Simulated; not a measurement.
# Ni2Ta, a composed functional: a self-consistent calculation at fixed positions

Program: an electronic-structure code (development build), plane waves with its own PAW datasets. The cell is a slab in vacuum. It was generated, and needn't be a real material.

## Input

Lengths are in Å, energies in eV and positions fractional. Keys for the starting density, mixing and convergence are left out.

```yaml
crystal:
  lattice:
    - [3.18404, 0.0, 0.0]
    - [-1.593461, 4.305162, 0.0]
    - [0.0, 0.0, 18.90178583]
  atoms:
    - { symbol: Ni, position: [0.655128, 0.368281, 0.44969296] }
    - { symbol: Ni, position: [0.389249, 0.815307, 0.5063542] }
    - { symbol: Ta, position: [0.109084, 0.244164, 0.55030704] }
kpoints:
  mp_grid: { grid: [6, 4, 1], shift: [0.0, 0.5, 0.0] }
magnetization:
  spin_polarized: false
scf:
  occupations: { method: fermi_dirac, width: 0.0134 }
  lower_state_search: "off"
hamiltonian:
  pseudopotentials: { kind: paw }
  xc: { exchange: r2scan, correlation: pbesol }
efield:
  axis: 3
  dipole_correction: true
  amplitude: -0.133
basis:
  ecutwfc: 500
```

## Result

- Free energy: -21650.9708 eV per cell, -7216.9903 eV per atom (its zero depends on the PAW datasets)
- Energy extrapolated to zero smearing: -21650.9661 eV per cell
- Valence electrons: 49
- k-points at the start of the run: 12
- Spin: not polarised

Electrons near each atom are the smooth valence density's integral over a sphere (radii in Å: Ni 1.38, Ta 1.40). The spheres may overlap, only waves up to 11 Å⁻¹ are summed, and the values aren't ionic charges.

| Atom | Electrons |
|---|---|
| Ni 1 | 17.39 |
| Ni 2 | 17.54 |
| Ta 3 | 11.02 |

Long-wave Fourier components of the smooth valence density, as the integral over the cell of the density times exp(-iG·r), in electrons:

| h k l | d, Å | Re | Im |
|---|---|---|---|
| 0 0 1 | 18.902 | -46.9 | -0.88 |
| 0 0 2 | 9.451 | 41.2 | 1.83 |
| 0 0 3 | 6.301 | -32.9 | -2.77 |
| 0 0 4 | 4.725 | 23.7 | 3.49 |
| 0 1 0 | 4.305 | -3.85 | -5.96 |
| 0 1 1 | 4.198 | 1.91 | 8.45 |
| 0 1 -1 | 4.198 | 4.79 | 1.37 |
| 0 1 2 | 3.918 | 0.90 | -8.60 |
| 0 1 -2 | 3.918 | -4.82 | 4.67 |
| 0 0 5 | 3.780 | -14.7 | -3.71 |
| 0 1 3 | 3.555 | -4.31 | 6.61 |
| 0 1 -3 | 3.555 | 4.07 | -11.2 |
| 0 1 4 | 3.182 | 7.90 | -3.03 |
| 0 1 -4 | 3.182 | -2.74 | 17.3 |

This state isn't known to be the ground state. Spin polarisation was switched off, and a magnetic state may lie much lower.
